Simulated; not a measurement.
# Cr4Li2Cl10, r2SCAN: a self-consistent calculation at fixed positions

Program: an electronic-structure code (development build), plane waves with its own PAW datasets. The cell is a known structure type with other elements put in, at an estimated volume, with no exact symmetry. It was generated, and needn't be a real material.

## Input

Lengths are in Å, energies in eV and positions fractional. Keys for the starting density, mixing and convergence are left out.

```yaml
crystal:
  lattice:
    - [7.24951481, 0.0, 0.0]
    - [0.02977279, 6.47018186, 0.0]
    - [-0.08414952, -0.02981212, 7.90123497]
  atoms:
    - { symbol: Cr, position: [0.49545, 0.00225, 0.18151] }
    - { symbol: Cr, position: [0.02583, 0.48207, 0.4611] }
    - { symbol: Cr, position: [0.56436, 0.03491, 0.69607] }
    - { symbol: Cr, position: [0.9121, 0.53198, 0.92556] }
    - { symbol: Li, position: [0.3583, 0.57751, 0.90071] }
    - { symbol: Li, position: [0.10081, 0.05054, 0.81772] }
    - { symbol: Cl, position: [0.5152, 0.49078, 0.44723] }
    - { symbol: Cl, position: [0.00263, 0.97837, 0.16534] }
    - { symbol: Cl, position: [0.15118, 0.72784, 0.71837] }
    - { symbol: Cl, position: [0.87746, 0.23911, 0.6975] }
    - { symbol: Cl, position: [0.69406, 0.76303, 0.44098] }
    - { symbol: Cl, position: [0.33234, 0.20189, 0.44857] }
    - { symbol: Cl, position: [0.17832, 0.67985, 0.16638] }
    - { symbol: Cl, position: [0.82849, 0.25392, 0.18515] }
    - { symbol: Cl, position: [0.34582, 0.22999, 0.92446] }
    - { symbol: Cl, position: [0.61765, 0.75596, 0.93765] }
kpoints:
  mp_grid: { grid: [3, 3, 3], shift: [0.0, 0.0, 0.5] }
magnetization:
  spin_polarized: false
scf:
  occupations: { method: fermi_dirac }
  lower_state_search: "off"
hamiltonian:
  pseudopotentials: { kind: paw }
  xc: r2scan
basis:
  ecutwfc: 500
```

## Result

- Free energy: -24773.2897 eV per cell, -1548.3306 eV per atom (its zero depends on the PAW datasets)
- Energy extrapolated to zero smearing: -24772.8256 eV per cell
- Valence electrons: 132
- k-points at the start of the run: 14
- Spin: not polarised

Electrons near each atom are the smooth valence density's integral over a sphere (radii in Å: Cr 1.40, Li 1.40, Cl 1.28). The spheres may overlap, only waves up to 11 Å⁻¹ are summed, and the values aren't ionic charges.

| Atom | Electrons |
|---|---|
| Cr 1 | 12.66 |
| Cr 2 | 12.65 |
| Cr 3 | 12.72 |
| Cr 4 | 12.75 |
| Li 5 | 3.05 |
| Li 6 | 3.00 |
| Cl 7 | 6.25 |
| Cl 8 | 6.27 |
| Cl 9 | 6.25 |
| Cl 10 | 6.24 |
| Cl 11 | 6.20 |
| Cl 12 | 6.21 |
| Cl 13 | 6.22 |
| Cl 14 | 6.21 |
| Cl 15 | 6.26 |
| Cl 16 | 6.25 |

Long-wave Fourier components of the smooth valence density, as its integral over the cell times exp(-iG·r), in electrons:

| h k l | d, Å | Re | Im |
|---|---|---|---|
| 0 0 1 | 7.901 | 2.52 | 1.50 |
| 1 0 0 | 7.249 | -0.17 | 4.93 |
| 0 1 0 | 6.470 | 0.25 | -1.28 |
| 1 0 -1 | 5.370 | 5.74 | 0.19 |
| 1 0 1 | 5.314 | -1.68 | 2.44 |
| 0 1 -1 | 5.015 | 5.61 | 9.37 |
| 0 1 1 | 4.997 | 8.14 | 3.68 |
| 1 1 0 | 4.838 | -32.5 | 2.70 |
| 1 -1 0 | 4.816 | -31.8 | -0.45 |
| 1 1 -1 | 4.144 | 4.67 | -1.80 |
| 1 -1 -1 | 4.120 | -2.72 | -2.94 |
| 1 1 1 | 4.108 | 0.99 | -8.90 |
| 1 -1 1 | 4.105 | -1.50 | -10.4 |
| 0 0 2 | 3.951 | 0.82 | 2.08 |

This state isn't known to be the ground state.
